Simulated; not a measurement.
# YSe, r2SCAN: a self-consistent calculation at fixed positions

Program: an electronic-structure code (development build), plane waves with its own PAW datasets. The cell is a known structure type with other elements put in, at an estimated volume, with no exact symmetry. It was generated, and needn't be a real material.

## Input

Lengths are in Å, energies in eV and positions fractional. Keys for the starting density, mixing and convergence are left out.

```yaml
crystal:
  lattice:
    - [-0.03921041, 3.20968732, 3.03949599]
    - [3.16104756, -0.11796649, 3.11825207]
    - [3.06212602, 3.18952185, -0.01904494]
  atoms:
    - { symbol: "Y", position: [0.999803, 0.008962, 0.988503] }
    - { symbol: Se, position: [0.211874, 0.244875, 0.278646] }
kpoints:
  mp_grid: { grid: [5, 5, 5], shift: [0.0, 0.5, 0.5] }
magnetization:
  spin_polarized: false
scf:
  occupations: { method: fermi_dirac }
  lower_state_search: "off"
hamiltonian:
  pseudopotentials: { kind: paw }
  xc: r2scan
basis:
  ecutwfc: 500
```

## Result

- Free energy: -9340.8543 eV per cell, -4670.4271 eV per atom (its zero depends on the PAW datasets)
- Energy extrapolated to zero smearing: -9340.8373 eV per cell
- Valence electrons: 27
- k-points at the start of the run: 63
- Spin: not polarised

Electrons near each atom are the smooth valence density's integral over a sphere (radii in Å: Y 1.40, Se 1.40). The spheres may overlap, only waves up to 11 Å⁻¹ are summed, and the values aren't ionic charges.

| Atom | Electrons |
|---|---|
| Y 1 | 8.91 |
| Se 2 | 15.30 |

Long-wave Fourier components of the smooth valence density, as its integral over the cell times exp(-iG·r), in electrons:

| h k l | d, Å | Re | Im |
|---|---|---|---|
| 0 1 0 | 3.758 | 6.91 | -12.8 |
| 1 0 0 | 3.634 | 9.23 | -11.8 |
| 0 0 1 | 3.606 | 4.06 | -11.5 |
| 1 1 1 | 3.580 | 5.12 | 12.1 |
| 1 0 1 | 3.255 | -5.89 | -0.27 |
| 0 1 1 | 3.129 | -5.70 | 1.75 |
| 1 1 0 | 3.087 | -5.39 | -3.32 |
| 1 -1 0 | 2.305 | 12.5 | 2.05 |
| 0 1 -1 | 2.275 | 12.2 | 1.41 |
| 1 2 1 | 2.218 | 12.0 | 0.94 |
| 1 1 2 | 2.209 | 11.9 | -0.45 |
| 2 1 1 | 2.207 | 11.6 | 2.86 |
| 1 0 -1 | 2.178 | 11.1 | 3.20 |
| 1 -1 1 | 1.991 | 3.01 | -7.31 |

This state isn't known to be the ground state.
